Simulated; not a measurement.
# Cu2Si8Zr4, PBE: a self-consistent calculation at fixed positions

Program: an electronic-structure code (development build), plane waves with its own PAW datasets. The cell is a known structure type with other elements put in, at an estimated volume. It was generated, and needn't be a real material.

## Input

Lengths are in Å, energies in eV and positions fractional. Keys for the starting density, mixing and convergence are left out.

```yaml
crystal:
  lattice:
    - [3.662163, 0.0, 0.0]
    - [1.831082, -16.049981, 0.0]
    - [0.0, 0.0, -3.653393]
  atoms:
    - { symbol: Cu, position: [0.75, 0.5, 0.75] }
    - { symbol: Cu, position: [0.25, 0.5, 0.25] }
    - { symbol: Si, position: [0.475, 0.05, 0.75] }
    - { symbol: Si, position: [0.525, 0.95, 0.25] }
    - { symbol: Si, position: [0.204, 0.592, 0.75] }
    - { symbol: Si, position: [0.796, 0.408, 0.25] }
    - { symbol: Si, position: [0.885, 0.23, 0.75] }
    - { symbol: Si, position: [0.115, 0.77, 0.25] }
    - { symbol: Si, position: [0.615, 0.77, 0.75] }
    - { symbol: Si, position: [0.385, 0.23, 0.25] }
    - { symbol: Zr, position: [0.325, 0.35, 0.75] }
    - { symbol: Zr, position: [0.675, 0.65, 0.25] }
    - { symbol: Zr, position: [0.05, 0.9, 0.75] }
    - { symbol: Zr, position: [0.95, 0.1, 0.25] }
kpoints:
  mp_grid: { grid: [5, 2, 5], shift: [0.0, 0.0, 0.5] }
magnetization:
  spin_polarized: false
scf:
  occupations: { method: fermi_dirac, width: 0.034 }
  lower_state_search: "off"
hamiltonian:
  pseudopotentials: { kind: paw }
  xc: pbe
basis:
  ecutwfc: 420
```

## Result

- Free energy: -35079.8731 eV per cell, -2505.7052 eV per atom (its zero depends on the PAW datasets)
- Energy extrapolated to zero smearing: -35079.8622 eV per cell
- Valence electrons: 118
- k-points at the start of the run: 18
- Spin: not polarised

Electrons near each atom are the smooth valence density's integral over a sphere (radii in Å: Cu 1.40, Si 1.40, Zr 1.40). The spheres may overlap, only waves up to 11 Å⁻¹ are summed, and the values aren't ionic charges.

| Atom | Electrons |
|---|---|
| Cu 1 | 19.17 |
| Cu 2 | 19.17 |
| Si 3 | 3.63 |
| Si 4 | 3.63 |
| Si 5 | 3.73 |
| Si 6 | 3.73 |
| Si 7 | 3.60 |
| Si 8 | 3.60 |
| Si 9 | 3.59 |
| Si 10 | 3.59 |
| Zr 11 | 10.36 |
| Zr 12 | 10.36 |
| Zr 13 | 10.28 |
| Zr 14 | 10.28 |

Long-wave Fourier components of the smooth valence density, as its integral over the cell times exp(-iG·r), in electrons:

| h k l | d, Å | Re | Im |
|---|---|---|---|
| 0 1 0 | 16.050 | -29.7 | 0.00 |
| 0 2 0 | 8.025 | 31.5 | 0.00 |
| 0 3 0 | 5.350 | -22.5 | 0.00 |
| 0 4 0 | 4.013 | 12.3 | 0.00 |
| 1 0 0 | 3.639 | 4.84 | 0.00 |
| 1 1 0 | 3.639 | 4.84 | 0.00 |
| 0 1 1 | 3.562 | 2.44 | 0.00 |
| 0 1 -1 | 3.562 | -2.44 | 0.00 |
| 1 2 0 | 3.465 | 16.8 | 0.00 |
| 1 -1 0 | 3.465 | 16.8 | 0.00 |
| 0 2 1 | 3.325 | -21.1 | 0.00 |
| 0 2 -1 | 3.325 | 21.1 | 0.00 |
| 0 5 0 | 3.210 | -37.4 | 0.00 |
| 1 -2 0 | 3.181 | -8.24 | 0.00 |

This state isn't known to be the ground state.
